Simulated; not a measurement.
# Au4Pb2O4, HSE06: a self-consistent calculation at fixed positions

Program: an electronic-structure code (development build), plane waves with its own PAW datasets. The cell is a known structure type with other elements put in, then strained and with its atoms displaced. It was generated, and needn't be a real material.

## Input

Lengths are in Å, energies in eV and positions fractional. Keys for the starting density, mixing and convergence are left out.

```yaml
crystal:
  lattice:
    - [4.151233, 4.090441, 0.010923]
    - [4.315107, -4.252992, 0.016407]
    - [4.178971, -0.07759, -4.467766]
  atoms:
    - { symbol: Au, position: [0.011803, 0.016581, 0.989712] }
    - { symbol: Au, position: [0.036634, 0.033179, 0.477575] }
    - { symbol: Pb, position: [0.344434, 0.632612, 0.750188] }
    - { symbol: Pb, position: [0.622135, 0.367489, 0.234337] }
    - { symbol: O, position: [0.366353, 0.971982, 0.826178] }
    - { symbol: O, position: [0.028959, 0.682466, 0.701453] }
    - { symbol: O, position: [0.691167, 0.011444, 0.166223] }
    - { symbol: O, position: [0.961713, 0.382752, 0.270323] }
    - { symbol: Au, position: [0.503559, 0.981301, 0.036095] }
    - { symbol: Au, position: [0.996867, 0.468541, 0.505769] }
kpoints:
  mp_grid: { grid: [2, 2, 3], shift: [0, 0, 0] }
magnetization:
  spin_polarized: false
scf:
  occupations: { method: fermi_dirac }
hamiltonian:
  pseudopotentials: { kind: paw }
  xc: hse06
basis:
  ecutwfc: 420
```

## Result

The hybrid ran on the mesh above. Its free energy and density were then corrected to a 4×4×4 mesh, by adding the change that a PBE run showed between the two meshes.

- Free energy: -78684.5756 eV per cell, -7868.4576 eV per atom (its zero depends on the PAW datasets)
- Valence electrons: 128
- k-points at the start of the run: 8
- Spin: not polarised

Electrons near each atom are the smooth valence density's integral over a sphere (radii in Å: Au 1.40, Pb 1.40, O 0.95). The spheres may overlap, only waves up to 11 Å⁻¹ are summed, and the values aren't ionic charges.

| Atom | Electrons |
|---|---|
| Au 1 | 19.10 |
| Au 2 | 18.31 |
| Pb 3 | 12.10 |
| Pb 4 | 11.96 |
| O 5 | 5.91 |
| O 6 | 5.86 |
| O 7 | 6.37 |
| O 8 | 5.88 |
| Au 9 | 19.09 |
| Au 10 | 18.21 |

Long-wave Fourier components of the smooth valence density, as its integral over the cell times exp(-iG·r), in electrons:

| h k l | d, Å | Re | Im |
|---|---|---|---|
| 0 1 0 | 5.046 | 21.4 | -4.30 |
| 0 1 1 | 4.992 | 11.6 | 1.60 |
| 1 0 0 | 4.907 | 22.2 | -4.26 |
| 1 0 1 | 4.864 | -10.2 | 6.82 |
| 0 0 1 | 4.481 | 3.53 | -3.95 |
| 1 1 1 | 4.230 | -1.43 | 7.31 |
| 1 -1 0 | 4.169 | -15.8 | 4.16 |
| 1 1 0 | 3.100 | 6.97 | -8.28 |
| 1 -1 1 | 3.054 | -4.32 | 0.72 |
| 1 1 2 | 3.053 | 1.11 | -3.72 |
| 1 -1 -1 | 3.051 | 2.21 | 1.18 |
| 0 2 1 | 3.029 | 26.5 | -4.29 |
| 2 0 1 | 2.913 | -20.0 | -0.91 |
| 0 1 -1 | 2.692 | 41.8 | 5.42 |

This state isn't known to be the ground state.
